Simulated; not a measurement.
# Gd2S2, a composed functional: a self-consistent calculation at fixed positions

Program: an electronic-structure code (development build), plane waves with its own PAW datasets. The cell is a known structure type with other elements put in, at an estimated volume. It was generated, and needn't be a real material.

## Input

Lengths are in Å, energies in eV and positions fractional. Keys for the starting density, mixing and convergence are left out.

```yaml
crystal:
  lattice:
    - [3.846781, 0.0, 0.0]
    - [0.0, 3.846781, 0.0]
    - [0.0, 0.0, 6.837518]
  atoms:
    - { symbol: Gd, position: [0.0, 0.5, 0.19] }
    - { symbol: Gd, position: [0.5, 0.0, 0.81] }
    - { symbol: S, position: [0.0, 0.5, 0.69] }
    - { symbol: S, position: [0.5, 0.0, 0.31] }
kpoints:
  mp_grid: { grid: [5, 5, 3], shift: [0.0, 0.0, 0.0] }
magnetization:
  spin_polarized: false
scf:
  occupations: { method: fermi_dirac, width: 0.0118 }
  lower_state_search: standard
hamiltonian:
  pseudopotentials: { kind: paw }
  xc: { exchange: r2scan, correlation: pbe }
basis:
  ecutwfc: 500
```

## Result

- Free energy: -20494.2456 eV per cell, -5123.5614 eV per atom (its zero depends on the PAW datasets)
- Energy extrapolated to zero smearing: -20494.2455 eV per cell
- Valence electrons: 48
- k-points at the start of the run: 38 (the crystal's symmetry wasn't imposed)
- Spin: not polarised

Electrons near each atom are the smooth valence density's integral over a sphere (radii in Å: Gd 1.40, S 1.32). The spheres may overlap, only waves up to 11 Å⁻¹ are summed, and the values aren't ionic charges.

| Atom | Electrons |
|---|---|
| Gd 1 | 15.84 |
| Gd 2 | 15.84 |
| S 3 | 5.40 |
| S 4 | 5.40 |

Long-wave Fourier components of the smooth valence density, as its integral over the cell times exp(-iG·r), in electrons:

| h k l | d, Å | Re | Im |
|---|---|---|---|
| 0 0 1 | 6.838 | 7.74 | 0.00 |
| 0 0 2 | 3.419 | -22.0 | 0.00 |
| 0 1 1 | 3.353 | 0.00 | 15.4 |
| 0 1 -1 | 3.353 | 0.00 | -15.4 |
| 1 0 1 | 3.353 | 0.00 | -15.4 |
| 1 0 -1 | 3.353 | 0.00 | 15.4 |
| 1 1 0 | 2.720 | -23.7 | 0.00 |
| 1 -1 0 | 2.720 | -23.7 | 0.00 |
| 0 1 2 | 2.555 | 0.00 | 15.1 |
| 0 1 -2 | 2.555 | 0.00 | -15.1 |
| 1 0 2 | 2.555 | 0.00 | -15.1 |
| 1 0 -2 | 2.555 | 0.00 | 15.1 |
| 1 1 1 | 2.527 | -5.45 | 0.00 |
| 1 1 -1 | 2.527 | -5.45 | 0.00 |

This state isn't known to be the ground state.
